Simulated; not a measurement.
# Pb2I2F2, r2SCAN: a self-consistent calculation at fixed positions

Program: an electronic-structure code (development build), plane waves with its own PAW datasets. The cell is strained, with displaced atoms. It was generated, and needn't be a real material.

## Input

Lengths are in Å, energies in eV and positions fractional. Keys for the starting density, mixing and convergence are left out.

```yaml
crystal:
  lattice:
    - [4.082873, -0.057246, -0.133316]
    - [-0.057246, 4.192433, -0.003929]
    - [-0.276864, -0.008159, 8.939769]
  atoms:
    - { symbol: Pb, position: [0.268139, 0.291521, 0.165107] }
    - { symbol: Pb, position: [0.781515, 0.751831, 0.848394] }
    - { symbol: I, position: [0.278596, 0.292724, 0.660819] }
    - { symbol: I, position: [0.741152, 0.792389, 0.327293] }
    - { symbol: F, position: [0.836728, 0.238101, 0.008611] }
    - { symbol: F, position: [0.230812, 0.773605, 0.992012] }
kpoints:
  mp_grid: { grid: [5, 4, 2], shift: [0.0, 0.0, 0.5] }
magnetization:
  spin_polarized: false
scf:
  occupations: { method: fermi_dirac }
  lower_state_search: "off"
hamiltonian:
  pseudopotentials: { kind: paw }
  xc: r2scan
basis:
  ecutwfc: 500
```

## Result

- Free energy: -40520.7179 eV per cell, -6753.4530 eV per atom (its zero depends on the PAW datasets)
- Energy extrapolated to zero smearing: -40520.7179 eV per cell
- Valence electrons: 76
- k-points at the start of the run: 20
- Spin: not polarised

Electrons near each atom are the smooth valence density's integral over a sphere (radii in Å: Pb 1.40, I 1.40, F 0.96). The spheres may overlap, only waves up to 11 Å⁻¹ are summed, and the values aren't ionic charges.

| Atom | Electrons |
|---|---|
| Pb 1 | 11.85 |
| Pb 2 | 11.84 |
| I 3 | 15.12 |
| I 4 | 15.14 |
| F 5 | 6.75 |
| F 6 | 6.75 |

Long-wave Fourier components of the smooth valence density, as its integral over the cell times exp(-iG·r), in electrons:

| h k l | d, Å | Re | Im |
|---|---|---|---|
| 0 0 1 | 8.926 | 11.6 | -1.18 |
| 0 0 2 | 4.463 | -8.86 | -0.38 |
| 0 1 0 | 4.191 | -1.02 | 0.28 |
| 1 0 0 | 4.076 | 1.73 | -0.80 |
| 1 0 -1 | 3.800 | -0.50 | -0.54 |
| 0 1 -1 | 3.799 | -4.15 | 4.93 |
| 0 1 1 | 3.789 | 5.07 | -1.91 |
| 1 0 1 | 3.621 | 11.9 | 1.34 |
| 1 0 -2 | 3.110 | 35.3 | -4.12 |
| 0 1 -2 | 3.060 | 33.7 | -6.80 |
| 0 1 2 | 3.050 | -29.9 | 6.23 |
| 0 0 3 | 2.975 | 16.2 | 4.05 |
| 1 -1 0 | 2.963 | 24.2 | 5.51 |
| 1 0 2 | 2.918 | -24.3 | 2.00 |

This state isn't known to be the ground state.
